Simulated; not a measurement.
# SSr, r2SCAN: a self-consistent calculation at fixed positions

Program: an electronic-structure code (development build), plane waves with its own PAW datasets. The cell is a known structure type with other elements put in, at an estimated volume. It was generated, and needn't be a real material.

## Input

Lengths are in Å, energies in eV and positions fractional. Keys for the starting density, mixing and convergence are left out.

```yaml
crystal:
  lattice:
    - [0.0, 2.83692, 2.83692]
    - [2.83692, 0.0, 2.83692]
    - [2.83692, 2.83692, 0.0]
  atoms:
    - { symbol: S, position: [0.0, 0.0, 0.0] }
    - { symbol: Sr, position: [0.5, 0.5, 0.5] }
kpoints:
  mp_grid: { grid: [6, 6, 6], shift: [0.0, 0.0, 0.0] }
magnetization:
  spin_polarized: false
scf:
  occupations: { method: fermi_dirac }
  lower_state_search: "off"
hamiltonian:
  pseudopotentials: { kind: paw }
  xc: r2scan
basis:
  ecutwfc: 500
```

## Result

- Free energy: -4465.4928 eV per cell, -2232.7464 eV per atom (its zero depends on the PAW datasets)
- Energy extrapolated to zero smearing: -4465.4928 eV per cell
- Valence electrons: 16
- k-points at the start of the run: 16
- Spin: not polarised

Electrons near each atom are the smooth valence density's integral over a sphere (radii in Å: S 1.32, Sr 1.40). The spheres may overlap, only waves up to 11 Å⁻¹ are summed, and the values aren't ionic charges.

| Atom | Electrons |
|---|---|
| S 1 | 5.53 |
| Sr 2 | 8.18 |

Long-wave Fourier components of the smooth valence density, as its integral over the cell times exp(-iG·r), in electrons:

| h k l | d, Å | Re | Im |
|---|---|---|---|
| 0 0 1 | 3.276 | -1.99 | 0.00 |
| 0 1 0 | 3.276 | -1.99 | 0.00 |
| 1 0 0 | 3.276 | -1.99 | 0.00 |
| 1 1 1 | 3.276 | -1.99 | 0.00 |
| 0 1 1 | 2.837 | 6.85 | 0.00 |
| 1 0 1 | 2.837 | 6.85 | 0.00 |
| 1 1 0 | 2.837 | 6.85 | 0.00 |
| 0 1 -1 | 2.006 | 3.11 | 0.00 |
| 1 0 -1 | 2.006 | 3.11 | 0.00 |
| 1 1 2 | 2.006 | 3.11 | 0.00 |
| 1 2 1 | 2.006 | 3.11 | 0.00 |
| 1 -1 0 | 2.006 | 3.11 | 0.00 |
| 2 1 1 | 2.006 | 3.11 | 0.00 |
| 0 1 2 | 1.711 | -1.24 | 0.00 |

This state isn't known to be the ground state.
